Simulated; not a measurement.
# Rh2Sc2Ge2, r2SCAN: a self-consistent calculation at fixed positions

Program: an electronic-structure code (development build), plane waves with its own PAW datasets. The cell is a known structure type with other elements put in, at an estimated volume. It was generated, and needn't be a real material.

## Input

Lengths are in Å, energies in eV and positions fractional. Keys for the starting density, mixing and convergence are left out.

```yaml
crystal:
  lattice:
    - [4.036638, 0.0, 0.0]
    - [0.0, 4.036638, 0.0]
    - [0.0, 0.0, 6.937674]
  atoms:
    - { symbol: Rh, position: [0.0, 0.0, 0.0] }
    - { symbol: Rh, position: [0.5, 0.5, 0.0] }
    - { symbol: Sc, position: [0.5, 0.0, 0.6616] }
    - { symbol: Sc, position: [0.0, 0.5, 0.3384] }
    - { symbol: Ge, position: [0.5, 0.0, 0.2197] }
    - { symbol: Ge, position: [0.0, 0.5, 0.7803] }
kpoints:
  mp_grid: { grid: [5, 5, 3], shift: [0.0, 0.0, 0.0] }
magnetization:
  spin_polarized: false
scf:
  occupations: { method: fermi_dirac }
  lower_state_search: "off"
hamiltonian:
  pseudopotentials: { kind: paw }
  xc: r2scan
basis:
  ecutwfc: 500
```

## Result

- Free energy: -25722.7665 eV per cell, -4287.1278 eV per atom (its zero depends on the PAW datasets)
- Energy extrapolated to zero smearing: -25722.6941 eV per cell
- Valence electrons: 84
- k-points at the start of the run: 12
- Spin: not polarised

Electrons near each atom are the smooth valence density's integral over a sphere (radii in Å: Rh 1.40, Sc 1.40, Ge 1.40). The spheres may overlap, only waves up to 11 Å⁻¹ are summed, and the values aren't ionic charges.

| Atom | Electrons |
|---|---|
| Rh 1 | 16.42 |
| Rh 2 | 16.42 |
| Sc 3 | 9.32 |
| Sc 4 | 9.32 |
| Ge 5 | 13.19 |
| Ge 6 | 13.19 |

Long-wave Fourier components of the smooth valence density, as its integral over the cell times exp(-iG·r), in electrons:

| h k l | d, Å | Re | Im |
|---|---|---|---|
| 0 0 1 | 6.938 | 25.8 | 0.00 |
| 0 1 1 | 3.489 | 0.00 | -8.65 |
| 0 1 -1 | 3.489 | 0.00 | 8.65 |
| 1 0 1 | 3.489 | 0.00 | 8.65 |
| 1 0 -1 | 3.489 | 0.00 | -8.65 |
| 0 0 2 | 3.469 | -1.80 | 0.00 |
| 1 1 0 | 2.854 | -10.2 | 0.00 |
| 1 -1 0 | 2.854 | -10.2 | 0.00 |
| 1 1 1 | 2.640 | 21.5 | 0.00 |
| 1 1 -1 | 2.640 | 21.5 | 0.00 |
| 1 -1 1 | 2.640 | 21.5 | 0.00 |
| 1 -1 -1 | 2.640 | 21.5 | 0.00 |
| 0 1 2 | 2.631 | 0.00 | -16.4 |
| 0 1 -2 | 2.631 | 0.00 | 16.4 |

This state isn't known to be the ground state.
